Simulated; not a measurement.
# Tl2Ce2Sn2Ge, a composed functional: a self-consistent calculation at fixed positions

Program: an electronic-structure code (development build), plane waves with its own PAW datasets. The cell is a crystal's, with a point defect. It was generated, and needn't be a real material.

## Input

Lengths are in Å, energies in eV and positions fractional. Keys for the starting density, mixing and convergence are left out.

```yaml
crystal:
  lattice:
    - [2.567359, 4.348091, 0.036129]
    - [-2.602479, 4.368368, 0.07005]
    - [-0.058212, 0.105202, 8.627635]
  atoms:
    - { symbol: Tl, position: [0.406213, 0.250294, 0.238132] }
    - { symbol: Tl, position: [0.663052, 0.623083, 0.761747] }
    - { symbol: Ce, position: [0.004891, 0.004571, 0.017247] }
    - { symbol: Ce, position: [0.006434, 0.054645, 0.488471] }
    - { symbol: Sn, position: [0.386957, 0.338159, 0.718201] }
    - { symbol: Sn, position: [0.734805, 0.586723, 0.250749] }
    - { symbol: Ge, position: [0.270204, 0.455775, 0.502971] }
kpoints:
  mp_grid: { grid: [4, 4, 2], shift: [0.0, 0.5, 0.0] }
magnetization:
  spin_polarized: false
scf:
  occupations: { method: fermi_dirac }
  lower_state_search: "off"
hamiltonian:
  pseudopotentials: { kind: paw }
  xc: { exchange: pbe, correlation: pbe }
basis:
  ecutwfc: 420
```

## Result

- Free energy: -52378.0627 eV per cell, -7482.5804 eV per atom (its zero depends on the PAW datasets)
- Energy extrapolated to zero smearing: -52377.7758 eV per cell
- Valence electrons: 92
- k-points at the start of the run: 16
- Spin: not polarised

Electrons near each atom are the smooth valence density's integral over a sphere (radii in Å: Tl 1.40, Ce 1.40, Sn 1.40, Ge 1.40). The spheres may overlap, only waves up to 11 Å⁻¹ are summed, and the values aren't ionic charges.

| Atom | Electrons |
|---|---|
| Tl 1 | 11.53 |
| Tl 2 | 11.44 |
| Ce 3 | 9.26 |
| Ce 4 | 9.43 |
| Sn 5 | 12.99 |
| Sn 6 | 12.28 |
| Ge 7 | 14.06 |

Long-wave Fourier components of the smooth valence density, as its integral over the cell times exp(-iG·r), in electrons:

| h k l | d, Å | Re | Im |
|---|---|---|---|
| 0 0 1 | 8.625 | -14.2 | -1.94 |
| 0 1 0 | 4.461 | -18.4 | -12.4 |
| 1 0 0 | 4.431 | -8.54 | -5.52 |
| 1 1 0 | 4.357 | -1.28 | 7.80 |
| 0 0 2 | 4.313 | -12.9 | -4.95 |
| 0 1 1 | 4.002 | 10.0 | 2.22 |
| 1 0 1 | 3.943 | 5.97 | 7.61 |
| 1 0 -1 | 3.940 | -2.22 | 17.5 |
| 1 1 1 | 3.928 | -1.38 | -6.38 |
| 0 1 -1 | 3.925 | 13.2 | 10.7 |
| 1 1 -1 | 3.852 | 5.01 | -15.2 |
| 0 1 2 | 3.138 | 11.5 | 0.79 |
| 1 1 2 | 3.103 | 23.7 | 9.17 |
| 1 0 2 | 3.092 | 20.2 | -13.1 |

This state isn't known to be the ground state.
